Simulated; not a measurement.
# La2O2I2, PBEsol: a self-consistent calculation at fixed positions

Program: an electronic-structure code (development build), plane waves with its own PAW datasets. The cell is strained, with displaced atoms. It was generated, and needn't be a real material.

## Input

Lengths are in Å, energies in eV and positions fractional. Keys for the starting density, mixing and convergence are left out.

```yaml
crystal:
  lattice:
    - [4.156469, 0.012376, 0.024058]
    - [0.012376, 4.089588, -0.000344]
    - [0.05298, -0.000758, 8.99752]
  atoms:
    - { symbol: La, position: [0.979903, 0.514894, 0.146808] }
    - { symbol: La, position: [0.510222, 0.963888, 0.863775] }
    - { symbol: O, position: [0.00991, 0.984868, 0.003421] }
    - { symbol: O, position: [0.459763, 0.4757, 0.998907] }
    - { symbol: I, position: [0.004896, 0.488052, 0.657088] }
    - { symbol: I, position: [0.497957, 0.032418, 0.346095] }
kpoints:
  mp_grid: { grid: [4, 5, 2], shift: [0.5, 0.5, 0.0] }
magnetization:
  spin_polarized: false
scf:
  occupations: { method: fermi_dirac, width: 0.0962 }
  lower_state_search: "off"
hamiltonian:
  pseudopotentials: { kind: paw }
  xc: pbesol
basis:
  ecutwfc: 420
```

## Result

- Free energy: -28320.3132 eV per cell, -4720.0522 eV per atom (its zero depends on the PAW datasets)
- Energy extrapolated to zero smearing: -28320.3132 eV per cell
- Valence electrons: 68
- k-points at the start of the run: 20
- Spin: not polarised

Electrons near each atom are the smooth valence density's integral over a sphere (radii in Å: La 1.40, O 0.95, I 1.40). The spheres may overlap, only waves up to 11 Å⁻¹ are summed, and the values aren't ionic charges.

| Atom | Electrons |
|---|---|
| La 1 | 8.22 |
| La 2 | 8.23 |
| O 3 | 5.65 |
| O 4 | 5.65 |
| I 5 | 15.14 |
| I 6 | 15.14 |

Long-wave Fourier components of the smooth valence density, as the integral over the cell of the density times exp(-iG·r), in electrons:

| h k l | d, Å | Re | Im |
|---|---|---|---|
| 0 0 1 | 8.997 | 6.01 | -0.29 |
| 0 0 2 | 4.498 | -1.74 | 0.21 |
| 1 0 0 | 4.156 | 0.12 | -1.03 |
| 0 1 0 | 4.090 | -0.32 | -1.87 |
| 1 0 1 | 3.790 | 0.52 | 10.6 |
| 1 0 -1 | 3.756 | -0.43 | -11.9 |
| 0 1 -1 | 3.723 | 1.93 | 14.1 |
| 0 1 1 | 3.723 | -1.60 | -8.71 |
| 1 0 2 | 3.071 | -0.70 | -29.1 |
| 1 0 -2 | 3.035 | -0.84 | 25.8 |
| 0 1 -2 | 3.026 | 0.30 | -25.8 |
| 0 1 2 | 3.026 | 1.72 | 26.9 |
| 0 0 3 | 2.999 | 21.6 | -0.06 |
| 1 1 0 | 2.924 | -18.6 | 2.60 |

This state isn't known to be the ground state.
